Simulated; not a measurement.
# Cd6P4, revPBE: a self-consistent calculation at fixed positions

Program: an electronic-structure code (development build), plane waves with its own PAW datasets. The cell is strained, with displaced atoms. It was generated, and needn't be a real material.

## Input

Lengths are in Å, energies in eV and positions fractional. Keys for the starting density, mixing and convergence are left out.

```yaml
crystal:
  lattice:
    - [6.230191, 0.049145, 0.052739]
    - [0.049145, 6.105058, 0.129573]
    - [0.052739, 0.129573, 6.26102]
  atoms:
    - { symbol: Cd, position: [0.033057, 0.521008, 0.42401] }
    - { symbol: Cd, position: [0.998141, 0.505513, 0.993343] }
    - { symbol: Cd, position: [0.509345, 0.003659, 0.452925] }
    - { symbol: Cd, position: [0.978529, 0.045727, 0.510247] }
    - { symbol: Cd, position: [0.515198, 0.983396, 0.938999] }
    - { symbol: Cd, position: [0.494985, 0.462421, 0.965737] }
    - { symbol: P, position: [0.291127, 0.1733, 0.258628] }
    - { symbol: P, position: [0.24381, 0.76546, 0.731981] }
    - { symbol: P, position: [0.759475, 0.779151, 0.206292] }
    - { symbol: P, position: [0.757293, 0.275585, 0.803223] }
kpoints:
  mp_grid: { grid: [3, 3, 3], shift: [0.0, 0.5, 0.0] }
magnetization:
  spin_polarized: false
scf:
  occupations: { method: fermi_dirac, width: 0.0169 }
  lower_state_search: "off"
hamiltonian:
  pseudopotentials: { kind: paw }
  xc: revpbe
basis:
  ecutwfc: 420
```

## Result

- Free energy: -52590.1617 eV per cell, -5259.0162 eV per atom (its zero depends on the PAW datasets)
- Energy extrapolated to zero smearing: -52590.1617 eV per cell
- Valence electrons: 140
- k-points at the start of the run: 14
- Spin: not polarised

Electrons near each atom are the smooth valence density's integral over a sphere (radii in Å: Cd 1.40, P 1.39). The spheres may overlap, only waves up to 11 Å⁻¹ are summed, and the values aren't ionic charges.

| Atom | Electrons |
|---|---|
| Cd 1 | 18.67 |
| Cd 2 | 18.83 |
| Cd 3 | 19.08 |
| Cd 4 | 18.73 |
| Cd 5 | 18.88 |
| Cd 6 | 18.88 |
| P 7 | 4.88 |
| P 8 | 4.41 |
| P 9 | 4.45 |
| P 10 | 4.75 |

Long-wave Fourier components of the smooth valence density, as its integral over the cell times exp(-iG·r), in electrons:

| h k l | d, Å | Re | Im |
|---|---|---|---|
| 0 0 1 | 6.256 | 2.84 | -1.16 |
| 1 0 0 | 6.229 | -0.88 | 1.25 |
| 0 1 0 | 6.101 | 2.14 | -4.40 |
| 0 1 1 | 4.462 | -32.3 | 4.53 |
| 1 0 1 | 4.451 | -30.9 | -6.05 |
| 1 1 0 | 4.392 | -32.0 | 7.98 |
| 1 0 -1 | 4.378 | -27.2 | 12.9 |
| 1 -1 0 | 4.325 | -34.3 | 5.02 |
| 0 1 -1 | 4.279 | -34.4 | -2.37 |
| 1 1 1 | 3.667 | -0.04 | 19.5 |
| 1 -1 -1 | 3.588 | 0.63 | -8.38 |
| 1 -1 1 | 3.528 | -1.23 | -8.16 |
| 1 1 -1 | 3.527 | -5.22 | -17.1 |
| 0 0 2 | 3.128 | 62.3 | 33.7 |

This state isn't known to be the ground state.
